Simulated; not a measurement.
# P2ZrH2O6, PBE: a self-consistent calculation at fixed positions

Program: an electronic-structure code (development build), plane waves with its own PAW datasets. The cell is strained, with displaced atoms. It was generated, and needn't be a real material.

## Input

Lengths are in Å, energies in eV and positions fractional. Keys for the starting density, mixing and convergence are left out.

```yaml
crystal:
  lattice:
    - [5.381693, -0.05762, 0.019468]
    - [-2.740747, 4.661731, 0.101175]
    - [0.020047, 0.131872, 5.4801]
  atoms:
    - { symbol: P, position: [0.313691, 0.65467, 0.291484] }
    - { symbol: P, position: [0.665871, 0.313894, 0.699709] }
    - { symbol: Zr, position: [0.998178, 0.028325, 0.012795] }
    - { symbol: H, position: [0.353932, 0.67429, 0.555601] }
    - { symbol: H, position: [0.653346, 0.322241, 0.452122] }
    - { symbol: O, position: [0.181247, 0.829859, 0.206998] }
    - { symbol: O, position: [0.194707, 0.36304, 0.201243] }
    - { symbol: O, position: [0.649315, 0.821727, 0.205905] }
    - { symbol: O, position: [0.82426, 0.194041, 0.798256] }
    - { symbol: O, position: [0.822047, 0.6218, 0.78498] }
    - { symbol: O, position: [0.364355, 0.193354, 0.785632] }
kpoints:
  mp_grid: { grid: [4, 4, 4], shift: [0.5, 0.5, 0.5] }
magnetization:
  spin_polarized: false
scf:
  occupations: { method: fermi_dirac }
  lower_state_search: "off"
hamiltonian:
  pseudopotentials: { kind: paw }
  xc: pbe
basis:
  ecutwfc: 420
```

## Result

- Free energy: -9137.9200 eV per cell, -830.7200 eV per atom (its zero depends on the PAW datasets)
- Energy extrapolated to zero smearing: -9137.9200 eV per cell
- Valence electrons: 60
- k-points at the start of the run: 32
- Spin: not polarised

Electrons near each atom are the smooth valence density's integral over a sphere (radii in Å: P 1.39, Zr 1.40, H 0.66, O 0.95). The spheres may overlap, only waves up to 11 Å⁻¹ are summed, and the values aren't ionic charges.

| Atom | Electrons |
|---|---|
| P 1 | 8.74 |
| P 2 | 9.94 |
| Zr 3 | 10.75 |
| H 4 | 0.71 |
| H 5 | 0.81 |
| O 6 | 5.95 |
| O 7 | 6.06 |
| O 8 | 5.94 |
| O 9 | 6.12 |
| O 10 | 5.91 |
| O 11 | 6.02 |

Long-wave Fourier components of the smooth valence density, as its integral over the cell times exp(-iG·r), in electrons:

| h k l | d, Å | Re | Im |
|---|---|---|---|
| 0 0 1 | 5.475 | 14.3 | -0.44 |
| 1 -1 0 | 4.696 | 6.68 | 0.69 |
| 0 1 0 | 4.628 | 5.90 | -2.58 |
| 1 0 0 | 4.609 | 6.86 | 0.07 |
| 0 1 1 | 3.622 | 22.1 | -3.24 |
| 1 -1 -1 | 3.596 | -4.50 | 3.67 |
| 1 0 1 | 3.581 | -4.19 | -0.54 |
| 1 -1 1 | 3.534 | 21.4 | 0.13 |
| 1 0 -1 | 3.473 | 21.5 | 0.43 |
| 0 1 -1 | 3.454 | -5.13 | 0.30 |
| 0 0 2 | 2.738 | -17.6 | -1.79 |
| 1 -2 0 | 2.702 | 0.91 | 2.04 |
| 2 -1 0 | 2.690 | 0.47 | -0.22 |
| 1 1 0 | 2.652 | 1.00 | -0.44 |

This state isn't known to be the ground state.
